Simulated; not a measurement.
# Sr3Zr3O9, a composed functional: a self-consistent calculation at fixed positions

Program: an electronic-structure code (development build), plane waves with its own PAW datasets. The cell is a slab in vacuum. It was generated, and needn't be a real material.

## Input

Lengths are in Å, energies in eV and positions fractional. Keys for the starting density, mixing and convergence are left out.

```yaml
crystal:
  lattice:
    - [4.077215, 0.0, 0.0]
    - [0.053593, -4.095047, 0.0]
    - [0.0, 0.0, 27.406094]
  atoms:
    - { symbol: Sr, position: [0.985792, 0.027193, 0.31015] }
    - { symbol: Sr, position: [0.026441, 0.974445, 0.45848063] }
    - { symbol: Sr, position: [0.061291, 0.967471, 0.61176996] }
    - { symbol: Zr, position: [0.497584, 0.508575, 0.38439026] }
    - { symbol: Zr, position: [0.541936, 0.485729, 0.54121516] }
    - { symbol: Zr, position: [0.545996, 0.485757, 0.68985] }
    - { symbol: O, position: [0.529509, 0.518292, 0.31449359] }
    - { symbol: O, position: [0.535754, 0.494811, 0.45946154] }
    - { symbol: O, position: [0.532862, 0.504915, 0.60963527] }
    - { symbol: O, position: [0.499266, 0.020643, 0.3860204] }
    - { symbol: O, position: [0.523999, 0.015614, 0.53430132] }
    - { symbol: O, position: [0.559092, 0.99544, 0.68259263] }
    - { symbol: O, position: [0.036897, 0.501404, 0.38712967] }
    - { symbol: O, position: [0.989455, 0.491491, 0.53380938] }
    - { symbol: O, position: [0.079107, 0.487613, 0.68436301] }
kpoints:
  mp_grid: { grid: [5, 5, 1], shift: [0.0, 0.0, 0.0] }
magnetization:
  spin_polarized: false
scf:
  occupations: { method: fermi_dirac }
  lower_state_search: "off"
hamiltonian:
  pseudopotentials: { kind: paw }
  xc: { exchange: r2scan, correlation: pbe }
efield:
  axis: 3
  dipole_correction: true
  amplitude: 0.15
basis:
  ecutwfc: 500
```

## Result

- Free energy: -28390.0888 eV per cell, -1892.6726 eV per atom (its zero depends on the PAW datasets)
- Energy extrapolated to zero smearing: -28390.0865 eV per cell
- Valence electrons: 120
- k-points at the start of the run: 13
- Spin: not polarised

Electrons near each atom are the smooth valence density's integral over a sphere (radii in Å: Sr 1.40, Zr 1.40, O 0.95). The spheres may overlap, only waves up to 11 Å⁻¹ are summed, and the values aren't ionic charges.

| Atom | Electrons |
|---|---|
| Sr 1 | 7.93 |
| Sr 2 | 7.96 |
| Sr 3 | 7.97 |
| Zr 4 | 11.02 |
| Zr 5 | 11.09 |
| Zr 6 | 10.40 |
| O 7 | 5.73 |
| O 8 | 5.76 |
| O 9 | 5.84 |
| O 10 | 5.82 |
| O 11 | 5.82 |
| O 12 | 5.78 |
| O 13 | 5.86 |
| O 14 | 5.86 |
| O 15 | 5.81 |

Long-wave Fourier components of the smooth valence density, as its integral over the cell times exp(-iG·r), in electrons:

| h k l | d, Å | Re | Im |
|---|---|---|---|
| 0 0 1 | 27.406 | -84.0 | 3.24 |
| 0 0 2 | 13.703 | 12.9 | -0.78 |
| 0 0 3 | 9.135 | 26.9 | -4.23 |
| 0 0 4 | 6.851 | -14.7 | 3.05 |
| 0 0 5 | 5.481 | -11.7 | 7.11 |
| 0 0 6 | 4.568 | 12.7 | -18.1 |
| 0 1 0 | 4.095 | -20.8 | -0.84 |
| 1 0 0 | 4.077 | -20.7 | 3.79 |
| 0 1 1 | 4.050 | 14.6 | -3.77 |
| 0 1 -1 | 4.050 | 14.6 | 4.27 |
| 1 0 1 | 4.032 | 13.7 | -6.54 |
| 1 0 -1 | 4.032 | 15.2 | 1.68 |
| 0 1 2 | 3.924 | -2.05 | 1.63 |
| 0 1 -2 | 3.924 | -2.35 | -0.57 |

This state isn't known to be the ground state.
